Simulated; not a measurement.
# Cu2Bi4O8, r2SCAN: a self-consistent calculation at fixed positions

Program: an electronic-structure code (development build), plane waves with its own PAW datasets. The cell is strained, with displaced atoms. It was generated, and needn't be a real material.

## Input

Lengths are in Å, energies in eV and positions fractional. Keys for the starting density, mixing and convergence are left out.

```yaml
crystal:
  lattice:
    - [0.101674, 0.02431, 5.595586]
    - [4.335759, -4.246188, 2.854249]
    - [4.242905, 4.255008, -2.705857]
  atoms:
    - { symbol: Cu, position: [0.207929, 0.984021, 0.025602] }
    - { symbol: Cu, position: [0.686649, 0.99898, 0.00298] }
    - { symbol: Bi, position: [0.32489, 0.80601, 0.465644] }
    - { symbol: Bi, position: [0.145692, 0.51611, 0.825403] }
    - { symbol: Bi, position: [0.646687, 0.201377, 0.519752] }
    - { symbol: Bi, position: [0.799835, 0.520459, 0.174858] }
    - { symbol: O, position: [0.852548, 0.906696, 0.289066] }
    - { symbol: O, position: [0.761635, 0.717263, 0.924578] }
    - { symbol: O, position: [0.439247, 0.08155, 0.721913] }
    - { symbol: O, position: [0.554634, 0.278002, 0.109045] }
    - { symbol: O, position: [0.257082, 0.082488, 0.311715] }
    - { symbol: O, position: [0.326213, 0.678488, 0.060451] }
    - { symbol: O, position: [0.108687, 0.881745, 0.751926] }
    - { symbol: O, position: [0.948313, 0.276357, 0.874679] }
kpoints:
  mp_grid: { grid: [4, 3, 3], shift: [0.5, 0.5, 0.5] }
magnetization:
  spin_polarized: false
scf:
  occupations: { method: fermi_dirac }
  lower_state_search: "off"
hamiltonian:
  pseudopotentials: { kind: paw }
  xc: r2scan
basis:
  ecutwfc: 500
```

## Result

- Free energy: -67445.5155 eV per cell, -4817.5368 eV per atom (its zero depends on the PAW datasets)
- Energy extrapolated to zero smearing: -67445.4573 eV per cell
- Valence electrons: 146
- k-points at the start of the run: 18
- Spin: not polarised

Electrons near each atom are the smooth valence density's integral over a sphere (radii in Å: Cu 1.40, Bi 1.40, O 0.95). The spheres may overlap, only waves up to 11 Å⁻¹ are summed, and the values aren't ionic charges.

| Atom | Electrons |
|---|---|
| Cu 1 | 19.69 |
| Cu 2 | 20.12 |
| Bi 3 | 12.74 |
| Bi 4 | 12.88 |
| Bi 5 | 12.50 |
| Bi 6 | 12.66 |
| O 7 | 5.67 |
| O 8 | 5.73 |
| O 9 | 5.62 |
| O 10 | 5.65 |
| O 11 | 5.72 |
| O 12 | 5.84 |
| O 13 | 5.64 |
| O 14 | 5.60 |

Long-wave Fourier components of the smooth valence density, as the integral over the cell of the density times exp(-iG·r), in electrons:

| h k l | d, Å | Re | Im |
|---|---|---|---|
| 0 0 1 | 6.051 | 36.0 | -2.72 |
| 0 1 0 | 6.040 | 31.7 | 5.27 |
| 1 1 0 | 4.762 | 3.77 | 0.36 |
| 1 0 0 | 4.695 | -3.50 | -2.45 |
| 1 1 -1 | 4.658 | 1.09 | 3.70 |
| 1 0 -1 | 4.610 | -0.06 | -1.51 |
| 0 1 1 | 4.287 | 11.4 | 2.01 |
| 0 1 -1 | 4.263 | 5.45 | 8.13 |
| 1 1 1 | 3.215 | -21.4 | -6.48 |
| 1 2 0 | 3.200 | 16.1 | 5.49 |
| 1 0 1 | 3.189 | 17.3 | 10.1 |
| 1 2 -1 | 3.163 | -18.3 | -2.52 |
| 1 -1 0 | 3.139 | -23.2 | -13.7 |
| 1 1 -2 | 3.120 | 17.3 | 9.28 |

This state isn't known to be the ground state.
